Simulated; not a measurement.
# TiHgF3, B3LYP: a self-consistent calculation at fixed positions

Program: an electronic-structure code (development build), plane waves with its own PAW datasets. The cell is a known structure type with other elements put in, then strained and with its atoms displaced. It was generated, and needn't be a real material.

## Input

Lengths are in Å, energies in eV and positions fractional. Keys for the starting density, mixing and convergence are left out.

```yaml
crystal:
  lattice:
    - [4.004628, -0.000125, 0.000629]
    - [-0.000125, 4.002364, 0.001026]
    - [0.000629, 0.001026, 4.006272]
  atoms:
    - { symbol: Ti, position: [0.964395, 0.985092, 0.997383], spin: 1.0 }
    - { symbol: Hg, position: [0.492409, 0.47287, 0.522836] }
    - { symbol: F, position: [0.944943, 0.432595, 0.468946] }
    - { symbol: F, position: [0.527703, 0.0212, 0.421552] }
    - { symbol: F, position: [0.571524, 0.462428, 0.980082] }
kpoints:
  mp_grid: { grid: [3, 3, 3], shift: [0, 0, 0] }
magnetization:
  spin_polarized: true
scf:
  occupations: { method: fermi_dirac, width: 0.0931 }
hamiltonian:
  pseudopotentials: { kind: paw }
  xc: b3lyp
basis:
  ecutwfc: 420
```

## Result

The hybrid ran on the mesh above. Its free energy and density were then corrected to a 5×5×5 mesh, by adding the change that a BLYP run showed between the two meshes.

- Free energy: -18758.3532 eV per cell, -3751.6706 eV per atom (its zero depends on the PAW datasets)
- Valence electrons: 53
- k-points at the start of the run: 14
- Spin: collinear
- Total spin moment of the cell: about 2.9 μB

Electrons near each atom are the smooth valence density's integral over a sphere (radii in Å: Ti 1.40, Hg 1.40, F 0.96). The spheres may overlap, only waves up to 11 Å⁻¹ are summed, and the values aren't ionic charges. The spin moments are the program's own, from other spheres that don't overlap.

| Atom | Electrons | Spin moment, μB |
|---|---|---|
| Ti 1 | 10.51 | 1.92 |
| Hg 2 | 19.80 | 0.01 |
| F 3 | 6.91 | 0.05 |
| F 4 | 6.90 | 0.05 |
| F 5 | 6.90 | 0.06 |

Long-wave Fourier components of the smooth valence density, as its integral over the cell times exp(-iG·r), in electrons:

| h k l | d, Å | Re | Im |
|---|---|---|---|
| 0 0 1 | 4.006 | -11.5 | -1.02 |
| 1 0 0 | 4.005 | -12.3 | 6.95 |
| 0 1 0 | 4.002 | -11.6 | -6.43 |
| 1 0 1 | 2.833 | 14.3 | 1.26 |
| 0 1 1 | 2.832 | 13.3 | 0.38 |
| 1 0 -1 | 2.832 | 13.0 | 2.57 |
| 1 -1 0 | 2.831 | 12.3 | -3.17 |
| 1 1 0 | 2.831 | 14.7 | 1.59 |
| 0 1 -1 | 2.831 | 14.1 | 7.94 |
| 1 1 1 | 2.312 | 7.71 | 5.48 |
| 1 -1 -1 | 2.312 | 7.80 | -6.52 |
| 1 -1 1 | 2.312 | 9.17 | 3.38 |
| 1 1 -1 | 2.311 | 8.11 | -4.04 |
| 0 0 2 | 2.003 | 22.6 | 3.76 |

This state isn't known to be the ground state. A hybrid can settle in a wrong state on a partly filled d or f shell, so these values are doubtful.
